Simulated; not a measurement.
# HfGeSe4Li2, r2SCAN: a self-consistent calculation at fixed positions

Program: an electronic-structure code (development build), plane waves with its own PAW datasets. The cell is a known structure type with other elements put in, at an estimated volume, with no exact symmetry. It was generated, and needn't be a real material.

## Input

Lengths are in Å, energies in eV and positions fractional. Keys for the starting density, mixing and convergence are left out.

```yaml
crystal:
  lattice:
    - [-3.3109523, 3.29991503, 3.89646131]
    - [3.26550499, -3.28607473, 3.84604265]
    - [3.33094296, 3.30606439, -3.884691]
  atoms:
    - { symbol: Hf, position: [0.985523, 0.956491, 0.97873] }
    - { symbol: Ge, position: [0.495258, 0.431921, 0.989426] }
    - { symbol: Se, position: [0.413846, 0.487412, 0.610508] }
    - { symbol: Se, position: [0.506028, 0.087766, 0.026759] }
    - { symbol: Se, position: [0.886659, 0.899779, 0.406379] }
    - { symbol: Se, position: [0.150348, 0.560879, 0.007032] }
    - { symbol: Li, position: [0.735059, 0.24957, 0.500743] }
    - { symbol: Li, position: [0.27095, 0.739046, 0.476647] }
kpoints:
  mp_grid: { grid: [4, 4, 4], shift: [0.5, 0.5, 0.0] }
magnetization:
  spin_polarized: false
scf:
  occupations: { method: fermi_dirac }
  lower_state_search: "off"
hamiltonian:
  pseudopotentials: { kind: paw }
  xc: r2scan
basis:
  ecutwfc: 500
```

## Result

- Free energy: -42362.2382 eV per cell, -5295.2798 eV per atom (its zero depends on the PAW datasets)
- Energy extrapolated to zero smearing: -42362.1543 eV per cell
- Valence electrons: 110
- k-points at the start of the run: 32
- Spin: not polarised

Electrons near each atom are the smooth valence density's integral over a sphere (radii in Å: Hf 1.40, Ge 1.40, Se 1.40, Li 1.40). The spheres may overlap, only waves up to 11 Å⁻¹ are summed, and the values aren't ionic charges.

| Atom | Electrons |
|---|---|
| Hf 1 | 23.58 |
| Ge 2 | 13.26 |
| Se 3 | 15.18 |
| Se 4 | 15.29 |
| Se 5 | 15.08 |
| Se 6 | 15.20 |
| Li 7 | 2.99 |
| Li 8 | 3.21 |

Long-wave Fourier components of the smooth valence density, as its integral over the cell times exp(-iG·r), in electrons:

| h k l | d, Å | Re | Im |
|---|---|---|---|
| 1 0 -1 | 5.050 | -3.38 | -1.89 |
| 1 0 0 | 5.034 | 2.36 | -7.13 |
| 0 1 -1 | 5.016 | 6.15 | 7.35 |
| 0 1 0 | 4.992 | 6.34 | 6.00 |
| 0 0 1 | 4.682 | 33.3 | 1.53 |
| 1 -1 0 | 4.653 | 29.5 | -0.48 |
| 1 1 -1 | 3.871 | -2.31 | 5.30 |
| 1 -1 1 | 3.303 | -9.12 | -6.04 |
| 1 -1 -1 | 3.298 | -3.64 | -17.3 |
| 2 0 -1 | 2.992 | 33.2 | -27.9 |
| 1 1 -2 | 2.992 | 21.9 | 29.1 |
| 1 1 0 | 2.975 | 28.0 | 43.9 |
| 0 2 -1 | 2.960 | 25.1 | -17.2 |
| 1 0 -2 | 2.771 | 15.9 | -27.0 |

This state isn't known to be the ground state.
